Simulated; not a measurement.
# Ga2Na2As4K4, PBE: a self-consistent calculation at fixed positions

Program: an electronic-structure code (development build), plane waves with its own PAW datasets. The cell is strained, with displaced atoms. It was generated, and needn't be a real material.

## Input

Lengths are in Å, energies in eV and positions fractional. Keys for the starting density, mixing and convergence are left out.

```yaml
crystal:
  lattice:
    - [-0.02077, 0.038985, 6.518599]
    - [6.764284, 0.016278, -0.021274]
    - [3.410428, 7.610957, -3.226023]
  atoms:
    - { symbol: Ga, position: [0.741532, 0.50642, 0.004595] }
    - { symbol: Ga, position: [0.247009, 0.504912, 0.997572] }
    - { symbol: Na, position: [0.244462, 0.00111, 0.993726] }
    - { symbol: Na, position: [0.74579, 1.6e-05, 0.002936] }
    - { symbol: As, position: [0.600304, 0.61132, 0.188336] }
    - { symbol: As, position: [0.395759, 0.404516, 0.809783] }
    - { symbol: As, position: [0.918995, 0.794678, 0.815481] }
    - { symbol: As, position: [0.095944, 0.206763, 0.185949] }
    - { symbol: K, position: [0.822884, 0.416785, 0.660503] }
    - { symbol: K, position: [0.167511, 0.589226, 0.341326] }
    - { symbol: K, position: [0.670565, 0.07288, 0.34523] }
    - { symbol: K, position: [0.331482, 0.927846, 0.646924] }
kpoints:
  mp_grid: { grid: [3, 3, 3], shift: [0.0, 0.0, 0.5] }
magnetization:
  spin_polarized: false
scf:
  occupations: { method: fermi_dirac }
  lower_state_search: "off"
hamiltonian:
  pseudopotentials: { kind: paw }
  xc: pbe
basis:
  ecutwfc: 420
```

## Result

- Free energy: -36120.5083 eV per cell, -3010.0424 eV per atom (its zero depends on the PAW datasets)
- Energy extrapolated to zero smearing: -36120.5073 eV per cell
- Valence electrons: 140
- k-points at the start of the run: 14
- Spin: not polarised

Electrons near each atom are the smooth valence density's integral over a sphere (radii in Å: Ga 1.40, Na 1.40, As 1.40, K 1.40). The spheres may overlap, only waves up to 11 Å⁻¹ are summed, and the values aren't ionic charges.

| Atom | Electrons |
|---|---|
| Ga 1 | 12.01 |
| Ga 2 | 12.07 |
| Na 3 | 8.35 |
| Na 4 | 8.34 |
| As 5 | 14.11 |
| As 6 | 14.10 |
| As 7 | 14.10 |
| As 8 | 14.08 |
| K 9 | 7.83 |
| K 10 | 7.83 |
| K 11 | 7.83 |
| K 12 | 7.85 |

Long-wave Fourier components of the smooth valence density, as its integral over the cell times exp(-iG·r), in electrons:

| h k l | d, Å | Re | Im |
|---|---|---|---|
| 0 0 1 | 7.622 | 44.9 | -0.16 |
| 0 1 1 | 6.194 | -20.8 | 0.34 |
| 0 1 0 | 6.172 | -20.7 | 2.03 |
| 1 0 0 | 6.019 | 0.78 | -1.11 |
| 1 0 -1 | 5.968 | -1.28 | -0.67 |
| 1 -1 -1 | 4.709 | 2.19 | 0.91 |
| 1 1 0 | 4.679 | 0.32 | 0.10 |
| 0 1 2 | 4.072 | -2.79 | 0.77 |
| 0 1 -1 | 4.053 | -4.19 | 1.58 |
| 1 0 1 | 4.030 | 3.14 | 0.25 |
| 1 -1 0 | 4.015 | 21.2 | 0.27 |
| 1 1 1 | 4.008 | -21.7 | 2.17 |
| 1 -1 -2 | 3.997 | -20.3 | 0.11 |
| 1 0 -2 | 3.985 | -3.07 | -1.09 |

This state isn't known to be the ground state.
